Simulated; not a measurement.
# SnLuAu, r2SCAN: a self-consistent calculation at fixed positions

Program: an electronic-structure code (development build), plane waves with its own PAW datasets. The cell matches entry 1510228 of the Crystallography Open Database, at 0.974 times its volume per atom.

## Input

Lengths are in Å, energies in eV and positions fractional. Keys for the starting density, mixing and convergence are left out.

```yaml
crystal:
  lattice:
    - [0.0, 3.254303, 3.254303]
    - [3.254303, 0.0, 3.254303]
    - [3.254303, 3.254303, 0.0]
  atoms:
    - { symbol: Sn, position: [0.0, 0.0, 0.0] }
    - { symbol: Lu, position: [0.5, 0.5, 0.5] }
    - { symbol: Au, position: [0.25, 0.25, 0.25] }
kpoints:
  mp_grid: { grid: [5, 5, 5], shift: [0.0, 0.0, 0.0] }
magnetization:
  spin_polarized: false
scf:
  occupations: { method: fermi_dirac, width: 0.0238 }
  lower_state_search: "off"
hamiltonian:
  pseudopotentials: { kind: paw }
  xc: r2scan
basis:
  ecutwfc: 500
```

## Result

- Free energy: -33948.4471 eV per cell, -11316.1490 eV per atom (its zero depends on the PAW datasets)
- Energy extrapolated to zero smearing: -33948.4467 eV per cell
- Valence electrons: 58
- k-points at the start of the run: 10
- Spin: not polarised

Electrons near each atom are the smooth valence density's integral over a sphere (radii in Å: Sn 1.40, Lu 1.40, Au 1.40). The spheres may overlap, only waves up to 11 Å⁻¹ are summed, and the values aren't ionic charges.

| Atom | Electrons |
|---|---|
| Sn 1 | 12.39 |
| Lu 2 | 22.91 |
| Au 3 | 18.15 |

Long-wave Fourier components of the smooth valence density, as its integral over the cell times exp(-iG·r), in electrons:

| h k l | d, Å | Re | Im |
|---|---|---|---|
| 0 0 1 | 3.758 | -9.54 | -13.9 |
| 0 1 0 | 3.758 | -9.54 | -13.9 |
| 1 0 0 | 3.758 | -9.54 | -13.9 |
| 1 1 1 | 3.758 | -9.54 | 13.9 |
| 0 1 1 | 3.254 | 14.2 | 0.00 |
| 1 0 1 | 3.254 | 14.2 | 0.00 |
| 1 1 0 | 3.254 | 14.2 | 0.00 |
| 0 1 -1 | 2.301 | 29.1 | 0.00 |
| 1 0 -1 | 2.301 | 29.1 | 0.00 |
| 1 1 2 | 2.301 | 29.1 | 0.00 |
| 1 2 1 | 2.301 | 29.1 | 0.00 |
| 1 -1 0 | 2.301 | 29.1 | 0.00 |
| 2 1 1 | 2.301 | 29.1 | 0.00 |
| 0 1 2 | 1.962 | -7.28 | 6.66 |

This state isn't known to be the ground state.
